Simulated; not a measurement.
# B2O6Sn2, BLYP: a self-consistent calculation at fixed positions

Program: an electronic-structure code (development build), plane waves with its own PAW datasets. The cell is a known structure type with other elements put in, then strained and with its atoms displaced. It was generated, and needn't be a real material.

## Input

Lengths are in Å, energies in eV and positions fractional. Keys for the starting density, mixing and convergence are left out.

```yaml
crystal:
  lattice:
    - [2.492173, 4.280849, 0.002735]
    - [-2.524539, 4.299536, 0.014222]
    - [-0.001202, -2.849909, 5.209684]
  atoms:
    - { symbol: B, position: [0.25679, 0.233305, 0.761795] }
    - { symbol: B, position: [0.771502, 0.736211, 0.254129] }
    - { symbol: O, position: [0.934307, 0.257886, 0.722873] }
    - { symbol: O, position: [0.530977, 0.001617, 0.73486] }
    - { symbol: O, position: [0.210035, 0.56944, 0.718614] }
    - { symbol: O, position: [0.064821, 0.768348, 0.253902] }
    - { symbol: O, position: [0.420179, 0.098216, 0.253207] }
    - { symbol: O, position: [0.728992, 0.467352, 0.233365] }
    - { symbol: Sn, position: [0.963315, 0.999598, 0.015519] }
    - { symbol: Sn, position: [0.521518, 0.502179, 0.494833] }
kpoints:
  mp_grid: { grid: [4, 4, 4], shift: [0.5, 0.0, 0.5] }
magnetization:
  spin_polarized: false
scf:
  occupations: { method: cold, width: 0.0138 }
  lower_state_search: "off"
hamiltonian:
  pseudopotentials: { kind: paw }
  xc: blyp
basis:
  ecutwfc: 420
```

## Result

- Free energy: -15808.8910 eV per cell, -1580.8891 eV per atom (its zero depends on the PAW datasets)
- Energy extrapolated to zero smearing: -15808.8910 eV per cell
- Valence electrons: 70
- k-points at the start of the run: 32
- Spin: not polarised

Electrons near each atom are the smooth valence density's integral over a sphere (radii in Å: B 1.15, O 0.95, Sn 1.40). The spheres may overlap, only waves up to 11 Å⁻¹ are summed, and the values aren't ionic charges.

| Atom | Electrons |
|---|---|
| B 1 | 4.47 |
| B 2 | 3.63 |
| O 3 | 5.82 |
| O 4 | 5.96 |
| O 5 | 5.66 |
| O 6 | 5.83 |
| O 7 | 5.65 |
| O 8 | 5.89 |
| Sn 9 | 12.52 |
| Sn 10 | 12.45 |

Long-wave Fourier components of the smooth valence density, as its integral over the cell times exp(-iG·r), in electrons:

| h k l | d, Å | Re | Im |
|---|---|---|---|
| 0 0 1 | 5.215 | -2.16 | -1.48 |
| 0 1 0 | 4.193 | 0.05 | -1.84 |
| 1 0 0 | 4.159 | 0.50 | 2.14 |
| 1 1 -1 | 4.133 | 0.70 | 5.49 |
| 0 1 -1 | 3.789 | 11.8 | -0.12 |
| 1 0 -1 | 3.783 | 12.3 | 1.38 |
| 1 1 0 | 3.768 | 12.5 | 2.22 |
| 0 1 1 | 2.916 | 21.3 | 0.21 |
| 1 0 1 | 2.896 | 19.2 | 2.10 |
| 1 1 -2 | 2.885 | 20.2 | 0.90 |
| 0 0 2 | 2.608 | -11.3 | -4.92 |
| 1 0 -2 | 2.536 | -0.92 | 5.88 |
| 1 1 1 | 2.533 | -0.55 | -0.08 |
| 0 1 -2 | 2.532 | 0.47 | 1.63 |

This state isn't known to be the ground state.
